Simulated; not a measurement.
# Hg5Lu, r2SCAN: a self-consistent calculation at fixed positions

Program: an electronic-structure code (development build), plane waves with its own PAW datasets. The cell is a known structure type with other elements put in, at an estimated volume. It was generated, and needn't be a real material.

## Input

Lengths are in Å, energies in eV and positions fractional. Keys for the starting density, mixing and convergence are left out.

```yaml
crystal:
  lattice:
    - [0.0, 4.223752, 4.223752]
    - [4.223752, 0.0, 4.223752]
    - [4.223752, 4.223752, 0.0]
  atoms:
    - { symbol: Hg, position: [0.625, 0.625, 0.625] }
    - { symbol: Hg, position: [0.125, 0.625, 0.625] }
    - { symbol: Hg, position: [0.625, 0.625, 0.125] }
    - { symbol: Hg, position: [0.625, 0.125, 0.625] }
    - { symbol: Hg, position: [0.25, 0.25, 0.25] }
    - { symbol: Lu, position: [0.0, 0.0, 0.0] }
kpoints:
  mp_grid: { grid: [4, 4, 4], shift: [0.0, 0.0, 0.0] }
magnetization:
  spin_polarized: false
scf:
  occupations: { method: fermi_dirac }
  lower_state_search: "off"
hamiltonian:
  pseudopotentials: { kind: paw }
  xc: r2scan
basis:
  ecutwfc: 500
```

## Result

- Free energy: -83882.6702 eV per cell, -13980.4450 eV per atom (its zero depends on the PAW datasets)
- Energy extrapolated to zero smearing: -83882.6253 eV per cell
- Valence electrons: 125
- k-points at the start of the run: 8
- Spin: not polarised

Electrons near each atom are the smooth valence density's integral over a sphere (radii in Å: Hg 1.40, Lu 1.40). The spheres may overlap, only waves up to 11 Å⁻¹ are summed, and the values aren't ionic charges.

| Atom | Electrons |
|---|---|
| Hg 1 | 18.61 |
| Hg 2 | 18.61 |
| Hg 3 | 18.61 |
| Hg 4 | 18.61 |
| Hg 5 | 18.53 |
| Lu 6 | 22.54 |

Long-wave Fourier components of the smooth valence density, as its integral over the cell times exp(-iG·r), in electrons:

| h k l | d, Å | Re | Im |
|---|---|---|---|
| 0 0 1 | 4.877 | -2.43 | 6.81 |
| 0 1 0 | 4.877 | -2.43 | 6.81 |
| 1 0 0 | 4.877 | -2.43 | 6.81 |
| 1 1 1 | 4.877 | -2.43 | -6.81 |
| 0 1 1 | 4.224 | 4.33 | 0.00 |
| 1 0 1 | 4.224 | 4.33 | 0.00 |
| 1 1 0 | 4.224 | 4.33 | 0.00 |
| 0 1 -1 | 2.987 | 29.5 | 0.00 |
| 1 0 -1 | 2.987 | 29.5 | 0.00 |
| 1 1 2 | 2.987 | 29.5 | 0.00 |
| 1 2 1 | 2.987 | 29.5 | 0.00 |
| 1 -1 0 | 2.987 | 29.5 | 0.00 |
| 2 1 1 | 2.987 | 29.5 | 0.00 |
| 0 1 2 | 2.547 | 30.5 | 25.9 |

This state isn't known to be the ground state.
